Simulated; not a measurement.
# Pd2ErSi2, PBE: a self-consistent calculation at fixed positions

Program: an electronic-structure code (development build), plane waves with its own PAW datasets. The cell is a known structure type with other elements put in, then strained and with its atoms displaced. It was generated, and needn't be a real material.

## Input

Lengths are in Å, energies in eV and positions fractional. Keys for the starting density, mixing and convergence are left out.

```yaml
crystal:
  lattice:
    - [0.07099, 4.37378, 0.082102]
    - [4.180343, 0.07099, 0.076448]
    - [2.035713, 2.125779, -4.632172]
  atoms:
    - { symbol: Pd, position: [0.77789, 0.21749, 0.503478] }
    - { symbol: Pd, position: [0.246169, 0.740862, 0.499402] }
    - { symbol: Er, position: [0.059431, 0.970884, 0.967256] }
    - { symbol: Si, position: [0.376603, 0.374376, 0.230485] }
    - { symbol: Si, position: [0.644556, 0.613484, 0.771679] }
kpoints:
  mp_grid: { grid: [5, 5, 4], shift: [0.0, 0.0, 0.5] }
magnetization:
  spin_polarized: false
scf:
  occupations: { method: fermi_dirac }
  lower_state_search: "off"
hamiltonian:
  pseudopotentials: { kind: paw }
  xc: pbe
basis:
  ecutwfc: 420
```

## Result

- Free energy: -27307.2219 eV per cell, -5461.4444 eV per atom (its zero depends on the PAW datasets)
- Energy extrapolated to zero smearing: -27306.9190 eV per cell
- Valence electrons: 66
- k-points at the start of the run: 50
- Spin: not polarised

Electrons near each atom are the smooth valence density's integral over a sphere (radii in Å: Pd 1.40, Er 1.40, Si 1.40). The spheres may overlap, only waves up to 11 Å⁻¹ are summed, and the values aren't ionic charges.

| Atom | Electrons |
|---|---|
| Pd 1 | 17.52 |
| Pd 2 | 17.53 |
| Er 3 | 20.00 |
| Si 4 | 3.74 |
| Si 5 | 3.78 |

Long-wave Fourier components of the smooth valence density, as the integral over the cell of the density times exp(-iG·r), in electrons:

| h k l | d, Å | Re | Im |
|---|---|---|---|
| 0 0 1 | 4.707 | -11.5 | 3.98 |
| 1 0 0 | 4.023 | 15.9 | -6.26 |
| 1 0 1 | 3.906 | 10.3 | -2.33 |
| 0 1 0 | 3.870 | 15.7 | 3.22 |
| 0 1 1 | 3.767 | 10.8 | 5.99 |
| 1 1 1 | 3.069 | -6.65 | -0.96 |
| 1 -1 0 | 2.972 | -7.98 | -3.16 |
| 1 1 0 | 2.636 | 33.8 | -1.36 |
| 1 0 -1 | 2.596 | 9.98 | -7.12 |
| 0 1 -1 | 2.554 | 11.8 | -0.52 |
| 1 -1 -1 | 2.513 | 28.4 | -12.7 |
| 1 -1 1 | 2.513 | 31.2 | -8.57 |
| 1 1 2 | 2.510 | 32.5 | 3.52 |
| 1 0 2 | 2.503 | 15.6 | 0.22 |

This state isn't known to be the ground state. Spin polarisation was switched off, and a magnetic state may lie much lower.
